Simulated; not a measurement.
# C4O2SH8F2, r2SCAN: a self-consistent calculation at fixed positions

Program: an electronic-structure code (development build), plane waves with its own PAW datasets. The system is an isolated atom, molecule or cluster in a periodic box.

## Input

Lengths are in Å, energies in eV and positions fractional. Keys for the starting density, mixing and convergence are left out.

```yaml
crystal:
  lattice:
    - [14.314179, 0.0, 0.0]
    - [0.0, 14.070227, 0.0]
    - [0.0, 0.0, 16.387553]
  atoms:
    - { symbol: C, position: [0.493412096, 0.440500363, 0.375508443] }
    - { symbol: O, position: [0.484046837, 0.540862518, 0.390927333] }
    - { symbol: C, position: [0.496344226, 0.545526563, 0.480020166] }
    - { symbol: O, position: [0.415334854, 0.507184091, 0.527622553] }
    - { symbol: C, position: [0.435392468, 0.429797307, 0.559044411] }
    - { symbol: S, position: [0.487720323, 0.444638382, 0.65667197] }
    - { symbol: C, position: [0.601472187, 0.412250787, 0.635704657] }
    - { symbol: H, position: [0.558682168, 0.411967642, 0.393926857] }
    - { symbol: H, position: [0.496636419, 0.430337445, 0.309593052] }
    - { symbol: H, position: [0.439181412, 0.392658265, 0.405945438] }
    - { symbol: H, position: [0.552062797, 0.508490407, 0.496002811] }
    - { symbol: F, position: [0.504689472, 0.63941787, 0.496544687] }
    - { symbol: F, position: [0.354436854, 0.367387803, 0.568315011] }
    - { symbol: H, position: [0.486429096, 0.384171097, 0.527023173] }
    - { symbol: H, position: [0.645563146, 0.391747552, 0.690406948] }
    - { symbol: H, position: [0.641426461, 0.47058301, 0.598057777] }
    - { symbol: H, position: [0.613015239, 0.36058213, 0.596356777] }
kpoints:
  mp_grid: { grid: [1, 1, 1], shift: [0.0, 0.0, 0.0] }
magnetization:
  spin_polarized: false
scf:
  occupations: { method: fermi_dirac }
  lower_state_search: "off"
hamiltonian:
  pseudopotentials: { kind: paw }
  xc: r2scan
basis:
  ecutwfc: 500
```

## Result

- Free energy: -4792.3583 eV per cell, -281.9034 eV per atom (its zero depends on the PAW datasets)
- Energy extrapolated to zero smearing: -4792.3583 eV per cell
- Valence electrons: 56
- k-points at the start of the run: 1
- Spin: not polarised

Electrons near each atom are the smooth valence density's integral over a sphere (radii in Å: C 1.06, O 0.95, S 1.32, H 0.66, F 0.96). The spheres may overlap, only waves up to 11 Å⁻¹ are summed, and the values aren't ionic charges.

| Atom | Electrons |
|---|---|
| C 1 | 4.71 |
| O 2 | 5.89 |
| C 3 | 5.06 |
| O 4 | 6.16 |
| C 5 | 5.33 |
| S 6 | 5.89 |
| C 7 | 4.60 |
| H 8 | 0.93 |
| H 9 | 0.88 |
| H 10 | 0.83 |
| H 11 | 1.05 |
| F 12 | 6.85 |
| F 13 | 6.77 |
| H 14 | 0.90 |
| H 15 | 0.81 |
| H 16 | 0.80 |
| H 17 | 1.03 |

Long-wave Fourier components of the smooth valence density, as its integral over the cell times exp(-iG·r), in electrons:

| h k l | d, Å | Re | Im |
|---|---|---|---|
| 0 0 1 | 16.388 | -45.6 | 6.20 |
| 1 0 0 | 14.314 | -49.0 | -6.68 |
| 0 1 0 | 14.070 | -46.8 | -7.56 |
| 1 0 1 | 10.781 | 39.9 | 3.58 |
| 1 0 -1 | 10.781 | 39.8 | 10.5 |
| 0 1 1 | 10.675 | 44.1 | -0.14 |
| 0 1 -1 | 10.675 | 31.6 | 8.65 |
| 1 1 0 | 10.034 | 38.6 | 9.63 |
| 1 -1 0 | 10.034 | 43.9 | 0.97 |
| 1 1 1 | 8.557 | -34.8 | -5.38 |
| 1 1 -1 | 8.557 | -25.9 | -9.15 |
| 1 -1 1 | 8.557 | -31.4 | -1.20 |
| 1 -1 -1 | 8.557 | -41.1 | -6.70 |
| 0 0 2 | 8.194 | 22.9 | -7.95 |

This state isn't known to be the ground state.
